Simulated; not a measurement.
# Ga4ILi, a composed functional: a self-consistent calculation at fixed positions

Program: an electronic-structure code (development build), plane waves with its own PAW datasets. The cell is a known structure type with other elements put in, at an estimated volume. It was generated, and needn't be a real material.

## Input

Lengths are in Å, energies in eV and positions fractional. Keys for the starting density, mixing and convergence are left out.

```yaml
crystal:
  lattice:
    - [4.586314, 0.0, 0.0]
    - [-2.293157, 3.971866, 0.0]
    - [0.0, 0.0, 7.300619]
  atoms:
    - { symbol: Ga, position: [0.6667, 0.3333, 0.22249] }
    - { symbol: Ga, position: [0.6666, 0.3333, 0.77751] }
    - { symbol: Ga, position: [0.3333, 0.6667, 0.30839] }
    - { symbol: Ga, position: [0.3334, 0.6667, 0.69161] }
    - { symbol: I, position: [0.0, 0.0, 0.0] }
    - { symbol: Li, position: [0.0, 0.0, 0.5] }
kpoints:
  mp_grid: { grid: [5, 5, 3], shift: [0.0, 0.0, 0.5] }
magnetization:
  spin_polarized: false
scf:
  occupations: { method: fermi_dirac, width: 0.0137 }
  lower_state_search: "off"
hamiltonian:
  pseudopotentials: { kind: paw }
  xc: { exchange: b88, correlation: vwn5 }
basis:
  ecutwfc: 420
```

## Result

- Free energy: -23113.4845 eV per cell, -3852.2474 eV per atom (its zero depends on the PAW datasets)
- Energy extrapolated to zero smearing: -23113.4831 eV per cell
- Valence electrons: 72
- k-points at the start of the run: 24
- Spin: not polarised

Electrons near each atom are the smooth valence density's integral over a sphere (radii in Å: Ga 1.40, I 1.40, Li 1.40). The spheres may overlap, only waves up to 11 Å⁻¹ are summed, and the values aren't ionic charges.

| Atom | Electrons |
|---|---|
| Ga 1 | 11.86 |
| Ga 2 | 11.86 |
| Ga 3 | 11.91 |
| Ga 4 | 11.91 |
| I 5 | 15.12 |
| Li 6 | 2.45 |

Long-wave Fourier components of the smooth valence density, as its integral over the cell times exp(-iG·r), in electrons:

| h k l | d, Å | Re | Im |
|---|---|---|---|
| 0 0 1 | 7.301 | 8.17 | 0.00 |
| 0 1 0 | 3.972 | -6.29 | 0.04 |
| 1 0 0 | 3.972 | -6.31 | -0.04 |
| 1 -1 0 | 3.972 | -6.31 | 0.04 |
| 0 0 2 | 3.650 | -20.0 | 0.00 |
| 0 1 1 | 3.489 | 11.3 | -9.01 |
| 0 1 -1 | 3.489 | 11.3 | -9.01 |
| 1 0 1 | 3.489 | 11.3 | 9.00 |
| 1 0 -1 | 3.489 | 11.3 | 9.02 |
| 1 -1 1 | 3.489 | 11.3 | -9.00 |
| 1 -1 -1 | 3.489 | 11.3 | -9.02 |
| 0 1 2 | 2.688 | 25.2 | 2.96 |
| 0 1 -2 | 2.688 | 25.2 | 2.96 |
| 1 0 2 | 2.688 | 25.2 | -2.96 |

This state isn't known to be the ground state.
